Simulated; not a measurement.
# As, HSE06 with spin-orbit coupling: a self-consistent calculation at fixed positions

Program: an electronic-structure code (development build), plane waves with its own PAW datasets. The cell is a known structure type with other elements put in, at an estimated volume. It was generated, and needn't be a real material.

## Input

Lengths are in Å, energies in eV and positions fractional. Keys for the starting density, mixing and convergence are left out.

```yaml
crystal:
  lattice:
    - [0.0, 2.321967, 2.321967]
    - [2.321967, 0.0, 2.321967]
    - [2.321967, 2.321967, 0.0]
  atoms:
    - { symbol: As, position: [0.0, 0.0, 0.0] }
kpoints:
  mp_grid: { grid: [4, 4, 4], shift: [0, 0, 0] }
magnetization:
  noncollinear: true
  spin_orbit: true
scf:
  occupations: { method: fermi_dirac }
hamiltonian:
  pseudopotentials: { kind: paw_fr }
  xc: hse06
basis:
  ecutwfc: 420
```

## Result

The hybrid ran on the mesh above. Its free energy and density were then corrected to a 7×7×7 mesh, by adding the change that a PBE run showed between the two meshes.

- Free energy: -4855.4456 eV per cell, -4855.4456 eV per atom (its zero depends on the PAW datasets)
- Valence electrons: 15
- k-points at the start of the run: 8
- Spin: spinor wavefunctions, with every site's spin moment under 0.01 μB

Electrons near each atom are the smooth valence density's integral over a sphere (radii in Å: As 1.40). The spheres may overlap, only waves up to 11 Å⁻¹ are summed, and the values aren't ionic charges.

| Atom | Electrons |
|---|---|
| As 1 | 13.45 |

Long-wave Fourier components of the smooth valence density, as its integral over the cell times exp(-iG·r), in electrons:

| h k l | d, Å | Re | Im |
|---|---|---|---|
| 0 0 1 | 2.681 | 9.15 | 0.00 |
| 0 1 0 | 2.681 | 9.15 | 0.00 |
| 1 0 0 | 2.681 | 9.15 | 0.00 |
| 1 1 1 | 2.681 | 9.15 | 0.00 |
| 0 1 1 | 2.322 | 8.16 | 0.00 |
| 1 0 1 | 2.322 | 8.16 | 0.00 |
| 1 1 0 | 2.322 | 8.16 | 0.00 |
| 0 1 -1 | 1.642 | 5.79 | 0.00 |
| 1 0 -1 | 1.642 | 5.79 | 0.00 |
| 1 1 2 | 1.642 | 5.79 | 0.00 |
| 1 2 1 | 1.642 | 5.79 | 0.00 |
| 1 -1 0 | 1.642 | 5.79 | 0.00 |
| 2 1 1 | 1.642 | 5.79 | 0.00 |
| 0 1 2 | 1.400 | 4.66 | 0.00 |

This state isn't known to be the ground state.
